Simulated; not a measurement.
# Rb2I6Pt, r2SCAN: a self-consistent calculation at fixed positions

Program: an electronic-structure code (development build), plane waves with its own PAW datasets. The cell matches entry 7222602 of the Crystallography Open Database, at 1.004 times its volume per atom.

## Input

Lengths are in Å, energies in eV and positions fractional. Keys for the starting density, mixing and convergence are left out.

```yaml
crystal:
  lattice:
    - [0.0, 5.61624167, 5.61624167]
    - [5.61624167, 0.0, 5.61624167]
    - [5.61624167, 5.61624167, 0.0]
  atoms:
    - { symbol: Rb, position: [0.25, 0.25, 0.25] }
    - { symbol: Rb, position: [0.75, 0.75, 0.75] }
    - { symbol: I, position: [0.2392, 0.2392, 0.7608] }
    - { symbol: I, position: [0.7608, 0.7608, 0.2392] }
    - { symbol: I, position: [0.7608, 0.2392, 0.2392] }
    - { symbol: I, position: [0.2392, 0.7608, 0.7608] }
    - { symbol: I, position: [0.2392, 0.7608, 0.2392] }
    - { symbol: I, position: [0.7608, 0.2392, 0.7608] }
    - { symbol: Pt, position: [0.0, 0.0, 0.0] }
kpoints:
  mp_grid: { grid: [3, 3, 3], shift: [0.0, 0.0, 0.0] }
magnetization:
  spin_polarized: false
scf:
  occupations: { method: fermi_dirac }
  lower_state_search: "off"
hamiltonian:
  pseudopotentials: { kind: paw }
  xc: r2scan
basis:
  ecutwfc: 500
```

## Result

- Free energy: -64269.1743 eV per cell, -7141.0194 eV per atom (its zero depends on the PAW datasets)
- Energy extrapolated to zero smearing: -64269.1694 eV per cell
- Valence electrons: 138
- k-points at the start of the run: 4
- Spin: not polarised

Electrons near each atom are the smooth valence density's integral over a sphere (radii in Å: Rb 1.40, I 1.40, Pt 1.40). The spheres may overlap, only waves up to 11 Å⁻¹ are summed, and the values aren't ionic charges.

| Atom | Electrons |
|---|---|
| Rb 1 | 7.44 |
| Rb 2 | 7.44 |
| I 3 | 15.11 |
| I 4 | 15.11 |
| I 5 | 15.11 |
| I 6 | 15.11 |
| I 7 | 15.11 |
| I 8 | 15.11 |
| Pt 9 | 16.95 |

Long-wave Fourier components of the smooth valence density, as its integral over the cell times exp(-iG·r), in electrons:

| h k l | d, Å | Re | Im |
|---|---|---|---|
| 0 1 0 | 6.485 | 22.0 | 0.00 |
| 1 0 0 | 6.485 | 22.0 | 0.00 |
| 0 0 1 | 6.485 | 22.0 | 0.00 |
| 1 1 1 | 6.485 | 22.0 | 0.00 |
| 0 1 1 | 5.616 | 30.5 | 0.00 |
| 1 0 1 | 5.616 | 30.5 | 0.00 |
| 1 1 0 | 5.616 | 30.5 | 0.00 |
| 0 1 -1 | 3.971 | -0.27 | 0.00 |
| 1 0 -1 | 3.971 | -0.27 | 0.00 |
| 1 1 2 | 3.971 | -0.27 | 0.00 |
| 1 2 1 | 3.971 | -0.27 | 0.00 |
| 1 -1 0 | 3.971 | -0.27 | 0.00 |
| 2 1 1 | 3.971 | -0.27 | 0.00 |
| 0 2 1 | 3.387 | 10.5 | 0.00 |

This state isn't known to be the ground state.
